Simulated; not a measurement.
# Sb2O8K6, PBE: a self-consistent calculation at fixed positions

Program: an electronic-structure code (development build), plane waves with its own PAW datasets. The cell is a slab in vacuum. It was generated, and needn't be a real material.

## Input

Lengths are in Å, energies in eV and positions fractional. Keys for the starting density, mixing and convergence are left out.

```yaml
crystal:
  lattice:
    - [5.422672, 0.0, 0.0]
    - [-1.943949, 5.508835, 0.0]
    - [0.0, 0.0, 22.45340481]
  atoms:
    - { symbol: Sb, position: [0.234161, 0.468677, 0.5312339] }
    - { symbol: Sb, position: [0.769306, 0.479632, 0.61427572] }
    - { symbol: O, position: [0.53713, 0.284676, 0.38311247] }
    - { symbol: O, position: [0.938018, 0.699414, 0.38761819] }
    - { symbol: O, position: [0.489007, 0.723697, 0.47454616] }
    - { symbol: O, position: [0.065521, 0.254953, 0.48431892] }
    - { symbol: O, position: [0.944941, 0.271723, 0.6030139] }
    - { symbol: O, position: [0.495392, 0.667232, 0.61688753] }
    - { symbol: O, position: [0.003142, 0.694449, 0.54610079] }
    - { symbol: O, position: [0.49947, 0.291788, 0.5459877] }
    - { symbol: K, position: [0.258041, 0.480048, 0.39034472] }
    - { symbol: K, position: [0.729245, 0.495387, 0.46907424] }
    - { symbol: K, position: [0.238829, 0.954551, 0.61497068] }
    - { symbol: K, position: [0.730193, 0.964612, 0.53567569] }
    - { symbol: K, position: [0.259064, 0.001564, 0.46691399] }
    - { symbol: K, position: [0.756078, 0.003431, 0.39606906] }
kpoints:
  mp_grid: { grid: [4, 3, 1], shift: [0.5, 0.5, 0.0] }
magnetization:
  spin_polarized: false
scf:
  occupations: { method: fermi_dirac }
hamiltonian:
  pseudopotentials: { kind: paw }
  xc: pbe
basis:
  ecutwfc: 420
efield:
  axis: 3
  dipole_correction: true
  amplitude: 0.251
```

## Result

- Free energy: -26724.4649 eV per cell, -1670.2791 eV per atom (its zero depends on the PAW datasets)
- Energy extrapolated to zero smearing: -26724.3055 eV per cell
- Valence electrons: 132
- k-points at the start of the run: 6
- Spin: not polarised

Electrons near each atom are the smooth valence density's integral over a sphere (radii in Å: Sb 1.40, O 0.95, K 1.40). The spheres may overlap, only waves up to 11 Å⁻¹ are summed, and the values aren't ionic charges.

| Atom | Electrons |
|---|---|
| Sb 1 | 14.19 |
| Sb 2 | 13.68 |
| O 3 | 5.46 |
| O 4 | 5.43 |
| O 5 | 5.77 |
| O 6 | 6.03 |
| O 7 | 5.81 |
| O 8 | 5.56 |
| O 9 | 5.74 |
| O 10 | 5.75 |
| K 11 | 8.10 |
| K 12 | 8.45 |
| K 13 | 8.03 |
| K 14 | 8.32 |
| K 15 | 8.22 |
| K 16 | 8.03 |

Long-wave Fourier components of the smooth valence density, as its integral over the cell times exp(-iG·r), in electrons:

| h k l | d, Å | Re | Im |
|---|---|---|---|
| 0 0 1 | 22.453 | -114 | 7.38 |
| 0 0 2 | 11.227 | 68.4 | -11.6 |
| 0 0 3 | 7.484 | -18.0 | 11.5 |
| 0 0 4 | 5.613 | -15.7 | -8.37 |
| 0 1 0 | 5.509 | -21.3 | -2.59 |
| 0 1 1 | 5.350 | 17.1 | -2.72 |
| 0 1 -1 | 5.350 | 18.5 | 7.71 |
| 1 0 0 | 5.114 | -0.35 | 2.51 |
| 1 0 1 | 4.986 | -1.55 | 1.35 |
| 1 0 -1 | 4.986 | 1.90 | -2.08 |
| 0 1 2 | 4.946 | -8.96 | 6.29 |
| 0 1 -2 | 4.946 | -9.75 | -10.7 |
| 1 0 2 | 4.654 | 2.37 | -7.93 |
| 1 0 -2 | 4.654 | -2.14 | -1.85 |

This state isn't known to be the ground state.
